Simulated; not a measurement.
# WGe2, r2SCAN: a self-consistent calculation at fixed positions

Program: an electronic-structure code (development build), plane waves with its own PAW datasets. The cell is strained, with displaced atoms. It was generated, and needn't be a real material.

## Input

Lengths are in Å, energies in eV and positions fractional. Keys for the starting density, mixing and convergence are left out.

```yaml
crystal:
  lattice:
    - [-0.036162, 3.266234, -0.078678]
    - [3.269143, -0.036162, -0.052902]
    - [1.687558, 1.720729, -4.600762]
  atoms:
    - { symbol: W, position: [0.863041, 0.025886, 0.964086] }
    - { symbol: Ge, position: [0.338009, 0.403273, 0.367037] }
    - { symbol: Ge, position: [0.671597, 0.657004, 0.692226] }
kpoints:
  mp_grid: { grid: [6, 6, 4], shift: [0.5, 0.0, 0.5] }
magnetization:
  spin_polarized: false
scf:
  occupations: { method: fermi_dirac, width: 0.0308 }
  lower_state_search: "off"
hamiltonian:
  pseudopotentials: { kind: paw }
  xc: r2scan
basis:
  ecutwfc: 500
```

## Result

- Free energy: -19000.7234 eV per cell, -6333.5745 eV per atom (its zero depends on the PAW datasets)
- Energy extrapolated to zero smearing: -19000.7226 eV per cell
- Valence electrons: 42
- k-points at the start of the run: 72
- Spin: not polarised

Electrons near each atom are the smooth valence density's integral over a sphere (radii in Å: W 1.40, Ge 1.40). The spheres may overlap, only waves up to 11 Å⁻¹ are summed, and the values aren't ionic charges.

| Atom | Electrons |
|---|---|
| W 1 | 12.62 |
| Ge 2 | 13.15 |
| Ge 3 | 13.54 |

Long-wave Fourier components of the smooth valence density, as its integral over the cell times exp(-iG·r), in electrons:

| h k l | d, Å | Re | Im |
|---|---|---|---|
| 0 0 1 | 4.529 | -1.75 | 4.63 |
| 1 0 1 | 3.118 | -5.74 | 8.90 |
| 0 1 1 | 3.106 | 3.15 | 2.27 |
| 0 1 0 | 3.042 | -6.00 | 1.38 |
| 1 0 0 | 3.024 | -4.92 | 5.99 |
| 1 -1 0 | 2.336 | 18.4 | 6.94 |
| 1 1 1 | 2.282 | 17.2 | -2.15 |
| 1 0 2 | 2.271 | 16.0 | -1.55 |
| 0 0 2 | 2.265 | -2.52 | 4.83 |
| 0 1 2 | 2.255 | 17.6 | -6.75 |
| 0 1 -1 | 2.182 | 19.3 | -1.78 |
| 1 0 -1 | 2.165 | 19.0 | 5.04 |
| 1 1 2 | 2.086 | -7.52 | 10.1 |
| 1 -1 1 | 2.086 | -3.12 | 4.10 |

This state isn't known to be the ground state.
